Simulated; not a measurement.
# B2N4Zr6, PBE: a self-consistent calculation at fixed positions

Program: an electronic-structure code (development build), plane waves with its own PAW datasets. The cell is a known structure type with other elements put in, then strained and with its atoms displaced. It was generated, and needn't be a real material.

## Input

Lengths are in Å, energies in eV and positions fractional. Keys for the starting density, mixing and convergence are left out.

```yaml
crystal:
  lattice:
    - [5.121392, 0.013669, 0.031423]
    - [0.013669, 5.202564, 0.102113]
    - [0.035589, 0.115652, 5.773002]
  atoms:
    - { symbol: B, position: [0.001061, 0.014265, 0.005455] }
    - { symbol: B, position: [0.511358, 0.503162, 0.482071] }
    - { symbol: "N", position: [0.308546, 0.299016, 0.50384] }
    - { symbol: "N", position: [0.197323, 0.800752, 0.001233] }
    - { symbol: "N", position: [0.703145, 0.703809, 0.517413] }
    - { symbol: "N", position: [0.802231, 0.203583, 0.992991] }
    - { symbol: Zr, position: [0.008976, 0.498555, 0.245402] }
    - { symbol: Zr, position: [0.996289, 0.497608, 0.751031] }
    - { symbol: Zr, position: [0.515785, 0.996636, 0.248784] }
    - { symbol: Zr, position: [0.49637, 0.002394, 0.741102] }
    - { symbol: Zr, position: [0.009011, 0.996816, 0.491134] }
    - { symbol: Zr, position: [0.506723, 0.499824, 0.005055] }
kpoints:
  mp_grid: { grid: [4, 4, 3], shift: [0.0, 0.5, 0.0] }
magnetization:
  spin_polarized: false
scf:
  occupations: { method: fermi_dirac }
  lower_state_search: "off"
hamiltonian:
  pseudopotentials: { kind: paw }
  xc: pbe
basis:
  ecutwfc: 420
```

## Result

- Free energy: -26955.0718 eV per cell, -2246.2560 eV per atom (its zero depends on the PAW datasets)
- Energy extrapolated to zero smearing: -26954.9489 eV per cell
- Valence electrons: 98
- k-points at the start of the run: 24
- Spin: not polarised

Electrons near each atom are the smooth valence density's integral over a sphere (radii in Å: B 1.15, N 1.02, Zr 1.40). The spheres may overlap, only waves up to 11 Å⁻¹ are summed, and the values aren't ionic charges.

| Atom | Electrons |
|---|---|
| B 1 | 3.78 |
| B 2 | 3.67 |
| N 3 | 5.09 |
| N 4 | 5.07 |
| N 5 | 5.14 |
| N 6 | 5.20 |
| Zr 7 | 10.38 |
| Zr 8 | 10.41 |
| Zr 9 | 10.38 |
| Zr 10 | 10.41 |
| Zr 11 | 10.57 |
| Zr 12 | 10.58 |

Long-wave Fourier components of the smooth valence density, as its integral over the cell times exp(-iG·r), in electrons:

| h k l | d, Å | Re | Im |
|---|---|---|---|
| 0 0 1 | 5.769 | -0.08 | -0.50 |
| 0 1 0 | 5.199 | 0.04 | -0.16 |
| 1 0 0 | 5.121 | 0.02 | 0.53 |
| 0 1 1 | 3.941 | -7.76 | -0.53 |
| 1 0 1 | 3.853 | -6.23 | 0.42 |
| 1 0 -1 | 3.807 | -5.81 | 0.68 |
| 0 1 -1 | 3.788 | -7.90 | -0.25 |
| 1 1 0 | 3.658 | -9.72 | -0.14 |
| 1 -1 0 | 3.640 | -9.62 | -0.10 |
| 1 1 1 | 3.141 | 13.8 | -1.46 |
| 1 -1 -1 | 3.105 | -13.6 | 1.02 |
| 1 -1 1 | 3.052 | -10.8 | 0.03 |
| 1 1 -1 | 3.039 | 11.1 | 0.70 |
| 0 0 2 | 2.885 | 4.38 | -1.15 |

This state isn't known to be the ground state.
